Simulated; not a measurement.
# Ti2O4, a composed functional: a self-consistent calculation at fixed positions

Program: an electronic-structure code (development build), plane waves with its own PAW datasets. The cell is strained, with displaced atoms. It was generated, and needn't be a real material.

## Input

Lengths are in Å, energies in eV and positions fractional. Keys for the starting density, mixing and convergence are left out.

```yaml
crystal:
  lattice:
    - [-1.89783953, 1.87651782, 4.80032497]
    - [1.85429189, -1.791912, 4.749387]
    - [1.91661524, 1.8106877, -4.76669615]
  atoms:
    - { symbol: Ti, position: [0.03876869, 0.9829573, 0.01422258], spin: 1.0 }
    - { symbol: Ti, position: [0.73834014, 0.23876466, 0.49102826], spin: 1.0 }
    - { symbol: O, position: [0.18985764, 0.14852951, 0.9837955] }
    - { symbol: O, position: [0.91939992, 0.43152402, 0.49655181] }
    - { symbol: O, position: [0.55441389, 0.09147836, 0.48435958] }
    - { symbol: O, position: [0.82536071, 0.83738485, 0.01428394] }
kpoints:
  mp_grid: { grid: [3, 3, 4], shift: [0, 0, 0] }
magnetization:
  spin_polarized: true
scf:
  occupations: { method: fermi_dirac }
hamiltonian:
  pseudopotentials: { kind: paw }
  xc:
    exchange: pbe
    correlation: pbe
    exx: { coeff: 0.231, omega: 0.123 }
basis:
  ecutwfc: 420
```

## Result

The hybrid ran on the mesh above. Its free energy and density were then corrected to a 5×5×7 mesh, by adding the change that a PBE run showed between the two meshes.

- Free energy: -7269.7955 eV per cell, -1211.6326 eV per atom (its zero depends on the PAW datasets)
- Valence electrons: 48
- k-points at the start of the run: 19
- Spin: collinear, with every site's spin moment under 0.01 μB

Electrons near each atom are the smooth valence density's integral over a sphere (radii in Å: Ti 1.40, O 0.95). The spheres may overlap, only waves up to 11 Å⁻¹ are summed, and the values aren't ionic charges.

| Atom | Electrons |
|---|---|
| Ti 1 | 13.26 |
| Ti 2 | 13.50 |
| O 3 | 6.05 |
| O 4 | 5.90 |
| O 5 | 6.18 |
| O 6 | 5.91 |

Long-wave Fourier components of the smooth valence density, as its integral over the cell times exp(-iG·r), in electrons:

| h k l | d, Å | Re | Im |
|---|---|---|---|
| 1 1 -1 | 4.774 | -0.38 | -1.43 |
| 1 0 -1 | 3.518 | 11.3 | -13.8 |
| 0 1 0 | 3.496 | 13.6 | -11.6 |
| 1 0 0 | 3.460 | 10.8 | 9.80 |
| 0 1 -1 | 3.418 | 12.9 | 14.5 |
| 0 0 1 | 2.650 | -0.04 | -1.36 |
| 1 -1 0 | 2.623 | -0.41 | -4.29 |
| 2 1 -2 | 2.443 | -2.42 | -2.55 |
| 2 1 -1 | 2.431 | -1.19 | 0.52 |
| 1 2 -1 | 2.421 | -3.76 | -1.76 |
| 1 2 -2 | 2.388 | 0.21 | 2.35 |
| 2 2 -2 | 2.387 | 6.71 | 0.76 |
| 1 1 0 | 2.323 | 2.95 | 0.02 |
| 2 0 -1 | 2.318 | 0.95 | -1.65 |

This state isn't known to be the ground state.
